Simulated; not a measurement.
# Bi2Te2Se, PBE: a self-consistent calculation at fixed positions

Program: an electronic-structure code (development build), plane waves with its own PAW datasets. The cell is a known structure type with other elements put in, then strained and with its atoms displaced. It was generated, and needn't be a real material.

## Input

Lengths are in Å, energies in eV and positions fractional. Keys for the starting density, mixing and convergence are left out.

```yaml
crystal:
  lattice:
    - [-0.116334, -2.343233, 3.763026]
    - [0.941552, -1.881714, -3.638988]
    - [10.57589, 0.248917, -0.175183]
  atoms:
    - { symbol: Bi, position: [0.524815, 0.243078, 0.186542] }
    - { symbol: Bi, position: [0.459717, 0.836483, 0.811382] }
    - { symbol: Te, position: [0.120498, 0.263093, 0.37361] }
    - { symbol: Te, position: [0.750875, 0.573579, 0.634908] }
    - { symbol: Se, position: [0.063376, 0.051296, 0.960614] }
kpoints:
  mp_grid: { grid: [5, 5, 2], shift: [0.5, 0.0, 0.0] }
magnetization:
  spin_polarized: false
scf:
  occupations: { method: fermi_dirac }
  lower_state_search: "off"
hamiltonian:
  pseudopotentials: { kind: paw }
  xc: pbe
basis:
  ecutwfc: 420
```

## Result

- Free energy: -44222.5176 eV per cell, -8844.5035 eV per atom (its zero depends on the PAW datasets)
- Energy extrapolated to zero smearing: -44222.5046 eV per cell
- Valence electrons: 78
- k-points at the start of the run: 26
- Spin: not polarised

Electrons near each atom are the smooth valence density's integral over a sphere (radii in Å: Bi 1.40, Te 1.40, Se 1.40). The spheres may overlap, only waves up to 11 Å⁻¹ are summed, and the values aren't ionic charges.

| Atom | Electrons |
|---|---|
| Bi 1 | 12.68 |
| Bi 2 | 12.72 |
| Te 3 | 14.03 |
| Te 4 | 14.09 |
| Se 5 | 14.95 |

Long-wave Fourier components of the smooth valence density, as its integral over the cell times exp(-iG·r), in electrons:

| h k l | d, Å | Re | Im |
|---|---|---|---|
| 0 0 1 | 10.274 | 4.97 | 4.42 |
| 0 0 2 | 5.137 | -6.11 | 6.42 |
| 1 0 0 | 3.820 | 0.68 | -2.26 |
| 1 -1 0 | 3.683 | 15.2 | -4.87 |
| 1 -1 -1 | 3.673 | 1.43 | 1.31 |
| 1 0 1 | 3.670 | -10.5 | -9.61 |
| 0 1 1 | 3.607 | -6.15 | 0.24 |
| 0 1 0 | 3.531 | 6.01 | -10.9 |
| 1 0 -1 | 3.497 | 7.10 | -4.04 |
| 0 0 3 | 3.425 | 8.52 | 6.38 |
| 1 -1 1 | 3.292 | 0.15 | -3.84 |
| 0 1 2 | 3.290 | 12.3 | 13.3 |
| 1 -1 -2 | 3.272 | 41.5 | -2.52 |
| 1 0 2 | 3.180 | 41.5 | 7.91 |

This state isn't known to be the ground state.
